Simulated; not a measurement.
# Nb4Pt4Si4B, a composed functional: a self-consistent calculation at fixed positions

Program: an electronic-structure code (development build), plane waves with its own PAW datasets. The cell is a crystal's, with a point defect. It was generated, and needn't be a real material.

## Input

Lengths are in Å, energies in eV and positions fractional. Keys for the starting density, mixing and convergence are left out.

```yaml
crystal:
  lattice:
    - [6.367318, 0.057674, 0.051825]
    - [0.034338, 3.863751, -0.012565]
    - [0.059464, -0.024215, 7.455967]
  atoms:
    - { symbol: Nb, position: [0.020092, 0.250504, 0.169735] }
    - { symbol: Nb, position: [0.463098, 0.741794, 0.660738] }
    - { symbol: Nb, position: [0.525351, 0.256445, 0.325377] }
    - { symbol: Nb, position: [0.973143, 0.737963, 0.8299] }
    - { symbol: Pt, position: [0.144119, 0.245463, 0.565087] }
    - { symbol: Pt, position: [0.354234, 0.73825, 0.065318] }
    - { symbol: Pt, position: [0.649274, 0.261812, 0.933159] }
    - { symbol: Pt, position: [0.844803, 0.762068, 0.436399] }
    - { symbol: Si, position: [0.763124, 0.256369, 0.629865] }
    - { symbol: Si, position: [0.735269, 0.752805, 0.124807] }
    - { symbol: Si, position: [0.266921, 0.251601, 0.880783] }
    - { symbol: Si, position: [0.224185, 0.74461, 0.372591] }
    - { symbol: B, position: [0.492549, 0.745198, 0.286983] }
kpoints:
  mp_grid: { grid: [3, 5, 3], shift: [0.5, 0.5, 0.5] }
magnetization:
  spin_polarized: false
scf:
  occupations: { method: fermi_dirac, width: 0.0391 }
  lower_state_search: "off"
hamiltonian:
  pseudopotentials: { kind: paw }
  xc:
    exchange: { pbe: { weight: 1.0, kappa: 1.244, mu: 0.2086 } }
    correlation: pbesol
basis:
  ecutwfc: 420
```

## Result

- Free energy: -71065.0062 eV per cell, -5466.5389 eV per atom (its zero depends on the PAW datasets)
- Energy extrapolated to zero smearing: -71064.9813 eV per cell
- Valence electrons: 143
- k-points at the start of the run: 23
- Spin: not polarised

Electrons near each atom are the smooth valence density's integral over a sphere (radii in Å: Nb 1.40, Pt 1.40, Si 1.40, B 1.15). The spheres may overlap, only waves up to 11 Å⁻¹ are summed, and the values aren't ionic charges.

| Atom | Electrons |
|---|---|
| Nb 1 | 11.39 |
| Nb 2 | 11.35 |
| Nb 3 | 12.00 |
| Nb 4 | 11.34 |
| Pt 5 | 17.35 |
| Pt 6 | 17.66 |
| Pt 7 | 17.39 |
| Pt 8 | 17.38 |
| Si 9 | 4.05 |
| Si 10 | 4.33 |
| Si 11 | 4.01 |
| Si 12 | 4.46 |
| B 13 | 4.33 |

Long-wave Fourier components of the smooth valence density, as its integral over the cell times exp(-iG·r), in electrons:

| h k l | d, Å | Re | Im |
|---|---|---|---|
| 0 0 1 | 7.455 | -0.85 | -2.84 |
| 1 0 0 | 6.366 | -2.57 | 0.48 |
| 1 0 1 | 4.880 | -12.7 | 3.26 |
| 1 0 -1 | 4.803 | -13.4 | -2.76 |
| 0 1 0 | 3.863 | -2.26 | 1.80 |
| 0 0 2 | 3.728 | 15.9 | 0.15 |
| 0 1 -1 | 3.439 | -0.82 | -0.26 |
| 0 1 1 | 3.421 | -4.47 | -1.81 |
| 1 1 0 | 3.329 | 2.51 | -1.91 |
| 1 -1 0 | 3.277 | 1.29 | 2.76 |
| 1 0 2 | 3.240 | -25.1 | -0.52 |
| 1 0 -2 | 3.194 | 27.2 | 0.95 |
| 2 0 0 | 3.183 | 10.4 | 1.16 |
| 1 1 1 | 3.043 | 25.6 | 0.34 |

This state isn't known to be the ground state.
